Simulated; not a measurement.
# Sb2Mn2Eu, PBE0: a self-consistent calculation at fixed positions

Program: an electronic-structure code (development build), plane waves with its own PAW datasets. The cell is a crystal's, with a point defect. It was generated, and needn't be a real material.

## Input

Lengths are in Å, energies in eV and positions fractional. Keys for the starting density, mixing and convergence are left out.

```yaml
crystal:
  lattice:
    - [4.498014, 0.167038, -0.037111]
    - [-2.104348, 3.492523, -0.027559]
    - [-0.062204, -0.089253, 7.765837]
  atoms:
    - { symbol: Sb, position: [0.335485, 0.69925, 0.274344], spin: 0.0 }
    - { symbol: Mn, position: [0.684009, 0.292445, 0.749301], spin: 4.5 }
    - { symbol: Sb, position: [0.304008, 0.616726, 0.654829], spin: 0.0 }
    - { symbol: Mn, position: [0.667263, 0.289227, 0.40453], spin: 4.5 }
    - { symbol: Eu, position: [0.978214, 0.973513, 0.011486], spin: 7.0 }
kpoints:
  mp_grid: { grid: [3, 3, 1], shift: [0, 0, 0] }
magnetization:
  spin_polarized: true
scf:
  occupations: { method: fermi_dirac }
hamiltonian:
  pseudopotentials: { kind: paw }
  xc: pbe0
basis:
  ecutwfc: 420
```

## Result

The hybrid ran on the mesh above. Its free energy and density were then corrected to a 5×5×3 mesh, by adding the change that a PBE run showed between the two meshes.

- Free energy: -29539.5628 eV per cell, -5907.9126 eV per atom (its zero depends on the PAW datasets)
- Valence electrons: 77
- k-points at the start of the run: 5
- Spin: collinear
- Total spin moment of the cell: about 16.2 μB

Electrons near each atom are the smooth valence density's integral over a sphere (radii in Å: Sb 1.40, Mn 1.40, Eu 1.40). The spheres may overlap, only waves up to 11 Å⁻¹ are summed, and the values aren't ionic charges. The spin moments are the program's own, from other spheres that don't overlap.

| Atom | Electrons | Spin moment, μB |
|---|---|---|
| Sb 1 | 13.42 | -0.05 |
| Mn 2 | 14.33 | 3.95 |
| Sb 3 | 13.30 | -0.07 |
| Mn 4 | 14.20 | 3.95 |
| Eu 5 | 14.89 | 7.05 |

Long-wave Fourier components of the smooth valence density, as its integral over the cell times exp(-iG·r), in electrons:

| h k l | d, Å | Re | Im |
|---|---|---|---|
| 0 0 1 | 7.763 | -6.16 | 2.76 |
| 1 0 0 | 3.938 | -8.03 | 3.30 |
| 0 0 2 | 3.882 | -10.1 | 2.32 |
| 1 -1 0 | 3.673 | -16.7 | 1.78 |
| 0 1 0 | 3.567 | -5.37 | -3.75 |
| 1 0 -1 | 3.549 | 23.8 | -0.19 |
| 1 0 1 | 3.476 | 12.7 | 0.13 |
| 1 -1 -1 | 3.320 | 17.7 | 1.57 |
| 1 -1 1 | 3.320 | 22.6 | -1.74 |
| 0 1 -1 | 3.271 | 8.47 | 10.6 |
| 0 1 1 | 3.213 | 24.9 | 0.56 |
| 1 0 -2 | 2.801 | 29.2 | 9.67 |
| 1 0 2 | 2.729 | 3.36 | 0.48 |
| 1 -1 -2 | 2.668 | 8.66 | 1.23 |

A later search on this cell and these settings reached a lower state, so the state above isn't the ground state.
